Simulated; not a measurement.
# CH4, PBE: a self-consistent calculation at fixed positions

Program: an electronic-structure code (development build), plane waves with its own PAW datasets. The system is an isolated atom, molecule or cluster in a periodic box.

## Input

Lengths are in Å, energies in eV and positions fractional. Keys for the starting density, mixing and convergence are left out.

```yaml
crystal:
  lattice:
    - [10.66463, 0.0, 0.0]
    - [0.0, 10.885949, 0.0]
    - [0.0, 0.0, 10.650191]
  atoms:
    - { symbol: C, position: [0.474187157, 0.497805648, 0.516221817] }
    - { symbol: H, position: [0.455382286, 0.418579488, 0.570151213] }
    - { symbol: H, position: [0.450199712, 0.581420512, 0.572154644] }
    - { symbol: H, position: [0.57273389, 0.509599428, 0.502908719] }
    - { symbol: H, position: [0.42726611, 0.490478938, 0.427845356] }
kpoints:
  mp_grid: { grid: [1, 1, 1], shift: [0.0, 0.0, 0.0] }
magnetization:
  spin_polarized: false
scf:
  occupations: { method: fixed }
  lower_state_search: "off"
hamiltonian:
  pseudopotentials: { kind: paw }
  xc: pbe
basis:
  ecutwfc: 420
```

## Result

- Free energy: -315.6008 eV per cell, -63.1202 eV per atom (its zero depends on the PAW datasets)
- Valence electrons: 8
- k-points at the start of the run: 1
- Spin: not polarised

Electrons near each atom are the smooth valence density's integral over a sphere (radii in Å: C 1.06, H 0.66). The spheres may overlap, only waves up to 11 Å⁻¹ are summed, and the values aren't ionic charges.

| Atom | Electrons |
|---|---|
| C 1 | 4.66 |
| H 2 | 0.92 |
| H 3 | 0.84 |
| H 4 | 0.90 |
| H 5 | 0.90 |

Long-wave Fourier components of the smooth valence density, as its integral over the cell times exp(-iG·r), in electrons:

| h k l | d, Å | Re | Im |
|---|---|---|---|
| 0 1 0 | 10.886 | -7.47 | -0.05 |
| 1 0 0 | 10.665 | -7.37 | -1.18 |
| 0 0 1 | 10.650 | -7.40 | 0.82 |
| 1 1 0 | 7.618 | 6.85 | 1.13 |
| 1 -1 0 | 7.618 | 6.91 | 1.02 |
| 0 1 1 | 7.613 | 6.90 | -0.65 |
| 0 1 -1 | 7.613 | 6.94 | 0.74 |
| 1 0 1 | 7.536 | 6.94 | 0.27 |
| 1 0 -1 | 7.536 | 6.71 | 1.83 |
| 1 1 1 | 6.196 | -6.42 | -0.32 |
| 1 1 -1 | 6.196 | -6.28 | -1.69 |
| 1 -1 1 | 6.196 | -6.51 | -0.25 |
| 1 -1 -1 | 6.196 | -6.31 | -1.56 |
| 0 2 0 | 5.443 | 6.09 | 0.09 |

This state isn't known to be the ground state.
